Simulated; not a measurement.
# ZrBr4O4Sb2, a composed functional: a self-consistent calculation at fixed positions

Program: an electronic-structure code (development build), plane waves with its own PAW datasets. The cell is a known structure type with other elements put in, at an estimated volume. It was generated, and needn't be a real material.

## Input

Lengths are in Å, energies in eV and positions fractional. Keys for the starting density, mixing and convergence are left out.

```yaml
crystal:
  lattice:
    - [7.151159, 0.0, 0.0]
    - [-3.21026, 6.442723, 0.0]
    - [-0.71138, -1.626324, 7.907228]
  atoms:
    - { symbol: Zr, position: [0.0, 0.5, 0.0] }
    - { symbol: Br, position: [0.39814, 0.68329, 0.85688] }
    - { symbol: Br, position: [0.60186, 0.31671, 0.14312] }
    - { symbol: Br, position: [0.23119, 0.73768, 0.34545] }
    - { symbol: Br, position: [0.76881, 0.26232, 0.65455] }
    - { symbol: O, position: [0.9535, 0.7287, 0.9661] }
    - { symbol: O, position: [0.0465, 0.2713, 0.0339] }
    - { symbol: O, position: [0.2349, 0.2661, 0.4337] }
    - { symbol: O, position: [0.7651, 0.7339, 0.5663] }
    - { symbol: Sb, position: [0.2121, 0.0633, 0.7371] }
    - { symbol: Sb, position: [0.7879, 0.9367, 0.2629] }
kpoints:
  mp_grid: { grid: [3, 3, 3], shift: [0.5, 0.5, 0.0] }
magnetization:
  spin_polarized: false
scf:
  occupations: { method: fermi_dirac }
  lower_state_search: "off"
hamiltonian:
  pseudopotentials: { kind: paw }
  xc: { exchange: r2scan, correlation: pbesol }
basis:
  ecutwfc: 500
```

## Result

- Free energy: -30681.5053 eV per cell, -2789.2278 eV per atom (its zero depends on the PAW datasets)
- Energy extrapolated to zero smearing: -30681.3098 eV per cell
- Valence electrons: 94
- k-points at the start of the run: 14
- Spin: not polarised

Electrons near each atom are the smooth valence density's integral over a sphere (radii in Å: Zr 1.40, Br 1.40, O 0.95, Sb 1.40). The spheres may overlap, only waves up to 11 Å⁻¹ are summed, and the values aren't ionic charges.

| Atom | Electrons |
|---|---|
| Zr 1 | 10.34 |
| Br 2 | 5.97 |
| Br 3 | 5.97 |
| Br 4 | 5.96 |
| Br 5 | 5.96 |
| O 6 | 5.59 |
| O 7 | 5.59 |
| O 8 | 5.18 |
| O 9 | 5.18 |
| Sb 10 | 12.33 |
| Sb 11 | 12.33 |

Long-wave Fourier components of the smooth valence density, as its integral over the cell times exp(-iG·r), in electrons:

| h k l | d, Å | Re | Im |
|---|---|---|---|
| 0 0 1 | 7.907 | 9.66 | 0.00 |
| 0 1 0 | 6.311 | 5.19 | 0.00 |
| 1 0 0 | 6.308 | 19.7 | 0.00 |
| 1 -1 0 | 6.098 | 4.39 | 0.00 |
| 0 1 -1 | 5.502 | -17.0 | 0.00 |
| 1 0 -1 | 5.398 | -2.00 | 0.00 |
| 1 -1 -1 | 4.759 | -26.6 | 0.00 |
| 1 0 1 | 4.567 | 24.5 | 0.00 |
| 0 1 1 | 4.509 | -9.19 | 0.00 |
| 0 0 2 | 3.954 | -1.53 | 0.00 |
| 0 1 -2 | 3.703 | -13.7 | 0.00 |
| 1 1 0 | 3.686 | -9.77 | 0.00 |
| 1 1 -1 | 3.659 | -23.5 | 0.00 |
| 1 0 -2 | 3.639 | -1.62 | 0.00 |

This state isn't known to be the ground state.
